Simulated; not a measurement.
# SnCoS4Ag2, PBEsol with spin-orbit coupling: a self-consistent calculation at fixed positions

Program: an electronic-structure code (development build), plane waves with its own PAW datasets. The cell is a known structure type with other elements put in, then strained and with its atoms displaced. It was generated, and needn't be a real material.

## Input

Lengths are in Å, energies in eV and positions fractional. Keys for the starting density, mixing and convergence are left out.

```yaml
crystal:
  lattice:
    - [0.003204, 5.435247, -0.010182]
    - [5.503919, 0.003204, -0.004446]
    - [2.758007, 2.729405, -5.480452]
  atoms:
    - { symbol: Sn, position: [0.500034, 0.507958, 0.99533] }
    - { symbol: Co, position: [0.997015, 0.99149, 0.005179] }
    - { symbol: S, position: [0.371329, 0.368436, 0.735306] }
    - { symbol: S, position: [0.623469, 0.110761, 0.2608] }
    - { symbol: S, position: [0.894126, 0.89148, 0.72628] }
    - { symbol: S, position: [0.107229, 0.622906, 0.272399] }
    - { symbol: Ag, position: [0.754718, 0.2558, 0.491345] }
    - { symbol: Ag, position: [0.250868, 0.749758, 0.50223] }
kpoints:
  mp_grid: { grid: [4, 4, 4], shift: [0.0, 0.0, 0.0] }
magnetization:
  noncollinear: true
  spin_orbit: true
scf:
  occupations: { method: gaussian, width: 0.0899 }
hamiltonian:
  pseudopotentials: { kind: paw_fr }
  xc: pbesol
basis:
  ecutwfc: 420
```

## Result

- Free energy: -29633.6241 eV per cell, -3704.2030 eV per atom (its zero depends on the PAW datasets)
- Energy extrapolated to zero smearing: -29633.6072 eV per cell
- Valence electrons: 93
- k-points at the start of the run: 36
- Spin: spinor wavefunctions, with every site's spin moment under 0.01 μB

Electrons near each atom are the smooth valence density's integral over a sphere (radii in Å: Sn 1.40, Co 1.39, S 1.32, Ag 1.40). The spheres may overlap, only waves up to 11 Å⁻¹ are summed, and the values aren't ionic charges.

| Atom | Electrons |
|---|---|
| Sn 1 | 12.32 |
| Co 2 | 16.45 |
| S 3 | 5.47 |
| S 4 | 5.48 |
| S 5 | 5.50 |
| S 6 | 5.52 |
| Ag 7 | 18.48 |
| Ag 8 | 18.51 |

Long-wave Fourier components of the smooth valence density, as its integral over the cell times exp(-iG·r), in electrons:

| h k l | d, Å | Re | Im |
|---|---|---|---|
| 0 0 1 | 5.473 | -8.40 | -0.85 |
| 0 1 1 | 4.920 | 4.23 | 0.34 |
| 0 1 0 | 4.914 | 4.08 | 1.13 |
| 1 0 1 | 4.875 | 5.09 | -0.33 |
| 1 0 0 | 4.861 | 5.15 | 0.15 |
| 1 1 1 | 3.870 | -5.61 | 0.54 |
| 1 -1 0 | 3.865 | -5.63 | -0.19 |
| 1 1 2 | 3.165 | 47.8 | -10.9 |
| 1 -1 1 | 3.159 | 47.3 | 11.6 |
| 1 -1 -1 | 3.155 | 47.2 | -11.5 |
| 1 1 0 | 3.154 | 47.1 | 10.7 |
| 0 1 2 | 3.043 | 5.22 | -0.50 |
| 0 1 -1 | 3.039 | 5.41 | 1.37 |
| 1 0 2 | 3.035 | 3.09 | -0.98 |

A later search on this cell and these settings reached a state 80 meV per atom lower, so the state above isn't the ground state.
